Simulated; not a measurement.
# Cl16Be8N, r2SCAN: a self-consistent calculation at fixed positions

Program: an electronic-structure code (development build), plane waves with its own PAW datasets. The cell is a crystal's, with a point defect. It was generated, and needn't be a real material.

## Input

Lengths are in Å, energies in eV and positions fractional. Keys for the starting density, mixing and convergence are left out.

```yaml
crystal:
  lattice:
    - [2.639513, -4.84229, 7.778631]
    - [7.843892, -4.852766, -2.57427]
    - [2.55273, 4.755961, 2.568135]
  atoms:
    - { symbol: Cl, position: [0.443805, 0.318991, 0.984031] }
    - { symbol: Cl, position: [0.449585, 0.827935, 0.504527] }
    - { symbol: Cl, position: [0.956369, 0.057806, 0.223134] }
    - { symbol: Cl, position: [0.953845, 0.571829, 0.730287] }
    - { symbol: Cl, position: [0.057659, 0.426064, 0.249498] }
    - { symbol: Cl, position: [0.055109, 0.935028, 0.766461] }
    - { symbol: Cl, position: [0.564898, 0.1545, 0.47918] }
    - { symbol: Cl, position: [0.553559, 0.676416, 0.991015] }
    - { symbol: Cl, position: [0.300262, 0.011528, 0.07615] }
    - { symbol: Cl, position: [0.306832, 0.507662, 0.595602] }
    - { symbol: Cl, position: [0.805321, 0.259497, 0.840421] }
    - { symbol: Cl, position: [0.807867, 0.743435, 0.332663] }
    - { symbol: Cl, position: [0.190192, 0.243883, 0.656217] }
    - { symbol: Cl, position: [0.198033, 0.744543, 0.155412] }
    - { symbol: Cl, position: [0.701233, 0.49887, 0.443426] }
    - { symbol: Cl, position: [0.708377, 0.987798, 0.904976] }
    - { symbol: Be, position: [0.132074, 0.434211, 0.547163] }
    - { symbol: Be, position: [0.122864, 0.933286, 0.049391] }
    - { symbol: Be, position: [0.617017, 0.18137, 0.812437] }
    - { symbol: Be, position: [0.63062, 0.692646, 0.316862] }
    - { symbol: Be, position: [0.391138, 0.322323, 0.672925] }
    - { symbol: Be, position: [0.379439, 0.809167, 0.174995] }
    - { symbol: Be, position: [0.885306, 0.062377, 0.935591] }
    - { symbol: Be, position: [0.88124, 0.571589, 0.440203] }
    - { symbol: "N", position: [0.677551, 0.260522, 0.214835] }
kpoints:
  mp_grid: { grid: [2, 2, 3], shift: [0.5, 0.5, 0.5] }
magnetization:
  spin_polarized: false
scf:
  occupations: { method: fermi_dirac, width: 0.0292 }
  lower_state_search: "off"
hamiltonian:
  pseudopotentials: { kind: paw }
  xc: r2scan
basis:
  ecutwfc: 500
```

## Result

- Free energy: -18497.1716 eV per cell, -739.8869 eV per atom (its zero depends on the PAW datasets)
- Energy extrapolated to zero smearing: -18497.1515 eV per cell
- Valence electrons: 133
- k-points at the start of the run: 6
- Spin: not polarised

Electrons near each atom are the smooth valence density's integral over a sphere (radii in Å: Cl 1.28, Be 1.31, N 1.02). The spheres may overlap, only waves up to 11 Å⁻¹ are summed, and the values aren't ionic charges.

| Atom | Electrons |
|---|---|
| Cl 1 | 6.39 |
| Cl 2 | 6.32 |
| Cl 3 | 6.48 |
| Cl 4 | 6.40 |
| Cl 5 | 6.37 |
| Cl 6 | 6.48 |
| Cl 7 | 6.26 |
| Cl 8 | 6.34 |
| Cl 9 | 6.33 |
| Cl 10 | 6.39 |
| Cl 11 | 6.28 |
| Cl 12 | 6.45 |
| Cl 13 | 6.30 |
| Cl 14 | 6.37 |
| Cl 15 | 6.32 |
| Cl 16 | 6.35 |
| Be 17 | 2.91 |
| Be 18 | 3.38 |
| Be 19 | 2.62 |
| Be 20 | 2.70 |
| Be 21 | 2.64 |
| Be 22 | 2.61 |
| Be 23 | 3.19 |
| Be 24 | 3.19 |
| N 25 | 4.24 |

Long-wave Fourier components of the smooth valence density, as the integral over the cell of the density times exp(-iG·r), in electrons:

| h k l | d, Å | Re | Im |
|---|---|---|---|
| 1 0 0 | 9.134 | -0.74 | 3.98 |
| 0 1 0 | 9.060 | 0.56 | -3.85 |
| 1 1 0 | 7.582 | 3.35 | 1.25 |
| 0 0 1 | 5.853 | 1.90 | -2.37 |
| 1 -1 0 | 5.685 | -3.07 | -1.85 |
| 0 1 -1 | 5.416 | 6.66 | -0.68 |
| 1 0 1 | 5.207 | 4.11 | 0.35 |
| 1 1 -1 | 4.789 | 22.2 | 3.34 |
| 1 0 -1 | 4.689 | -2.76 | -1.64 |
| 2 1 0 | 4.633 | -2.94 | 2.11 |
| 1 2 0 | 4.604 | 28.0 | -3.43 |
| 2 0 0 | 4.567 | -2.36 | -4.13 |
| 1 -1 1 | 4.539 | -2.76 | 3.80 |
| 0 1 1 | 4.533 | 21.9 | -1.96 |

This state isn't known to be the ground state.
